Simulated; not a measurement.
# W2Se4, HSE06: a self-consistent calculation at fixed positions

Program: an electronic-structure code (development build), plane waves with its own PAW datasets. The cell is a known structure type with other elements put in, then strained and with its atoms displaced. It was generated, and needn't be a real material.

## Input

Lengths are in Å, energies in eV and positions fractional. Keys for the starting density, mixing and convergence are left out.

```yaml
crystal:
  lattice:
    - [1.680174, 2.93398, 0.016805]
    - [-1.735758, 2.966072, 0.072585]
    - [-0.219262, 0.202865, 13.240189]
  atoms:
    - { symbol: W, position: [0.337946, 0.331514, 0.23979], spin: 1.0 }
    - { symbol: W, position: [0.672599, 0.678308, 0.749031], spin: 1.0 }
    - { symbol: Se, position: [0.317385, 0.35062, 0.619407], spin: 0.0 }
    - { symbol: Se, position: [0.661248, 0.670124, 0.12829], spin: 0.0 }
    - { symbol: Se, position: [0.28355, 0.393242, 0.872322], spin: 0.0 }
    - { symbol: Se, position: [0.700136, 0.65246, 0.373164], spin: 0.0 }
kpoints:
  mp_grid: { grid: [4, 4, 1], shift: [0, 0, 0] }
magnetization:
  spin_polarized: true
scf:
  occupations: { method: fermi_dirac }
hamiltonian:
  pseudopotentials: { kind: paw }
  xc: hse06
basis:
  ecutwfc: 420
```

## Result

The hybrid ran on the mesh above. Its free energy and density were then corrected to a 6×6×2 mesh, by adding the change that a PBE run showed between the two meshes.

- Free energy: -42656.2663 eV per cell, -7109.3777 eV per atom (its zero depends on the PAW datasets)
- Valence electrons: 92
- k-points at the start of the run: 10
- Spin: collinear, with every site's spin moment under 0.01 μB

Electrons near each atom are the smooth valence density's integral over a sphere (radii in Å: W 1.40, Se 1.40). The spheres may overlap, only waves up to 11 Å⁻¹ are summed, and the values aren't ionic charges.

| Atom | Electrons |
|---|---|
| W 1 | 12.49 |
| W 2 | 12.39 |
| Se 3 | 15.09 |
| Se 4 | 15.36 |
| Se 5 | 15.18 |
| Se 6 | 15.04 |

Long-wave Fourier components of the smooth valence density, as its integral over the cell times exp(-iG·r), in electrons:

| h k l | d, Å | Re | Im |
|---|---|---|---|
| 0 0 1 | 13.230 | 0.11 | -0.53 |
| 0 0 2 | 6.615 | -24.3 | -1.65 |
| 0 0 3 | 4.410 | -3.44 | 1.18 |
| 0 0 4 | 3.308 | -30.0 | 0.25 |
| 0 1 0 | 2.978 | -33.0 | 3.09 |
| 1 1 0 | 2.949 | -29.5 | 1.52 |
| 0 1 1 | 2.933 | 10.5 | -0.18 |
| 1 0 0 | 2.932 | -22.7 | -0.74 |
| 1 1 1 | 2.897 | -13.0 | 0.40 |
| 0 1 -1 | 2.879 | -11.9 | 3.44 |
| 1 0 -1 | 2.870 | -15.9 | -3.59 |
| 1 1 -1 | 2.860 | 15.3 | -0.82 |
| 1 0 1 | 2.855 | 15.4 | 0.87 |
| 0 1 2 | 2.761 | 4.28 | -3.65 |

This state isn't known to be the ground state.
